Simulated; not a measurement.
# Te2Th2O2, r2SCAN: a self-consistent calculation at fixed positions

Program: an electronic-structure code (development build), plane waves with its own PAW datasets. The cell matches entry 1539644 of the Crystallography Open Database, at 0.990 times its volume per atom.

## Input

Lengths are in Å, energies in eV and positions fractional. Keys for the starting density, mixing and convergence are left out.

```yaml
crystal:
  lattice:
    - [4.114811, 0.0, 0.0]
    - [0.0, 4.114811, 0.0]
    - [0.0, 0.0, 7.533852]
  atoms:
    - { symbol: Te, position: [0.25, 0.25, 0.6348] }
    - { symbol: Te, position: [0.75, 0.75, 0.3652] }
    - { symbol: Th, position: [0.25, 0.25, 0.17081] }
    - { symbol: Th, position: [0.75, 0.75, 0.82919] }
    - { symbol: O, position: [0.75, 0.25, 0.0] }
    - { symbol: O, position: [0.25, 0.75, 0.0] }
kpoints:
  mp_grid: { grid: [5, 5, 3], shift: [0.0, 0.0, 0.0] }
magnetization:
  spin_polarized: false
scf:
  occupations: { method: fermi_dirac, width: 0.0128 }
  lower_state_search: "off"
hamiltonian:
  pseudopotentials: { kind: paw }
  xc: r2scan
basis:
  ecutwfc: 500
```

## Result

- Free energy: -41628.0100 eV per cell, -6938.0017 eV per atom (its zero depends on the PAW datasets)
- Energy extrapolated to zero smearing: -41628.0100 eV per cell
- Valence electrons: 68
- k-points at the start of the run: 12
- Spin: not polarised

Electrons near each atom are the smooth valence density's integral over a sphere (radii in Å: Te 1.40, Th 1.40, O 0.95). The spheres may overlap, only waves up to 11 Å⁻¹ are summed, and the values aren't ionic charges.

| Atom | Electrons |
|---|---|
| Te 1 | 14.31 |
| Te 2 | 14.31 |
| Th 3 | 8.50 |
| Th 4 | 8.50 |
| O 5 | 5.76 |
| O 6 | 5.76 |

Long-wave Fourier components of the smooth valence density, as its integral over the cell times exp(-iG·r), in electrons:

| h k l | d, Å | Re | Im |
|---|---|---|---|
| 0 0 1 | 7.534 | 1.48 | 0.00 |
| 0 0 2 | 3.767 | 1.14 | 0.00 |
| 0 1 1 | 3.611 | 7.21 | 0.00 |
| 0 1 -1 | 3.611 | -7.21 | 0.00 |
| 1 0 1 | 3.611 | 7.21 | 0.00 |
| 1 0 -1 | 3.611 | -7.21 | 0.00 |
| 1 1 0 | 2.910 | -16.6 | 0.00 |
| 1 -1 0 | 2.910 | 16.6 | 0.00 |
| 0 1 2 | 2.779 | -22.9 | 0.00 |
| 0 1 -2 | 2.779 | 22.9 | 0.00 |
| 1 0 2 | 2.779 | -22.9 | 0.00 |
| 1 0 -2 | 2.779 | 22.9 | 0.00 |
| 1 1 1 | 2.714 | 16.9 | 0.00 |
| 1 1 -1 | 2.714 | 16.9 | 0.00 |

This state isn't known to be the ground state.
